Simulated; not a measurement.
# Nb3Hf3N3, r2SCAN: a self-consistent calculation at fixed positions

Program: an electronic-structure code (development build), plane waves with its own PAW datasets. The cell is a known structure type with other elements put in, then strained and with its atoms displaced. It was generated, and needn't be a real material.

## Input

Lengths are in Å, energies in eV and positions fractional. Keys for the starting density, mixing and convergence are left out.

```yaml
crystal:
  lattice:
    - [6.211538, 0.021049, 0.017914]
    - [-3.08754, 5.440141, 0.135302]
    - [0.009946, 0.092483, 3.479914]
  atoms:
    - { symbol: Nb, position: [0.570959, 0.981529, 0.515105] }
    - { symbol: Nb, position: [0.414084, 0.415085, 0.498403] }
    - { symbol: Nb, position: [0.000251, 0.573909, 0.497433] }
    - { symbol: Hf, position: [0.25175, 0.992359, 0.985327] }
    - { symbol: Hf, position: [0.753105, 0.748687, 0.009995] }
    - { symbol: Hf, position: [0.00574, 0.248864, 0.031755] }
    - { symbol: "N", position: [0.330266, 0.649811, 0.001968] }
    - { symbol: "N", position: [0.681243, 0.342767, 0.989876] }
    - { symbol: "N", position: [0.988957, 0.991338, 0.469691] }
kpoints:
  mp_grid: { grid: [4, 4, 5], shift: [0.5, 0.0, 0.5] }
magnetization:
  spin_polarized: false
scf:
  occupations: { method: fermi_dirac, width: 0.0172 }
  lower_state_search: "off"
hamiltonian:
  pseudopotentials: { kind: paw }
  xc: r2scan
basis:
  ecutwfc: 500
```

## Result

- Free energy: -62044.2354 eV per cell, -6893.8039 eV per atom (its zero depends on the PAW datasets)
- Energy extrapolated to zero smearing: -62044.2323 eV per cell
- Valence electrons: 132
- k-points at the start of the run: 40
- Spin: not polarised

Electrons near each atom are the smooth valence density's integral over a sphere (radii in Å: Nb 1.40, Hf 1.40, N 1.02). The spheres may overlap, only waves up to 11 Å⁻¹ are summed, and the values aren't ionic charges.

| Atom | Electrons |
|---|---|
| Nb 1 | 11.60 |
| Nb 2 | 11.58 |
| Nb 3 | 11.60 |
| Hf 4 | 24.58 |
| Hf 5 | 24.63 |
| Hf 6 | 24.68 |
| N 7 | 4.81 |
| N 8 | 4.76 |
| N 9 | 4.94 |

Long-wave Fourier components of the smooth valence density, as its integral over the cell times exp(-iG·r), in electrons:

| h k l | d, Å | Re | Im |
|---|---|---|---|
| 0 1 0 | 5.445 | 14.1 | 1.78 |
| 1 0 0 | 5.411 | 15.3 | -1.27 |
| 1 -1 0 | 5.380 | 14.8 | 0.68 |
| 0 0 1 | 3.476 | 36.7 | -3.21 |
| 1 1 0 | 3.143 | -17.5 | -23.7 |
| 1 -2 0 | 3.125 | -17.8 | -21.9 |
| 2 -1 0 | 3.106 | -14.0 | 23.8 |
| 0 1 1 | 3.003 | 13.2 | 2.17 |
| 1 0 1 | 2.967 | 18.0 | -4.93 |
| 1 -1 -1 | 2.949 | 10.6 | 1.38 |
| 1 -1 1 | 2.892 | 20.0 | -3.72 |
| 1 0 -1 | 2.884 | 13.5 | 4.67 |
| 0 1 -1 | 2.862 | 17.0 | -1.14 |
| 0 2 0 | 2.722 | -3.04 | 3.23 |

This state isn't known to be the ground state.
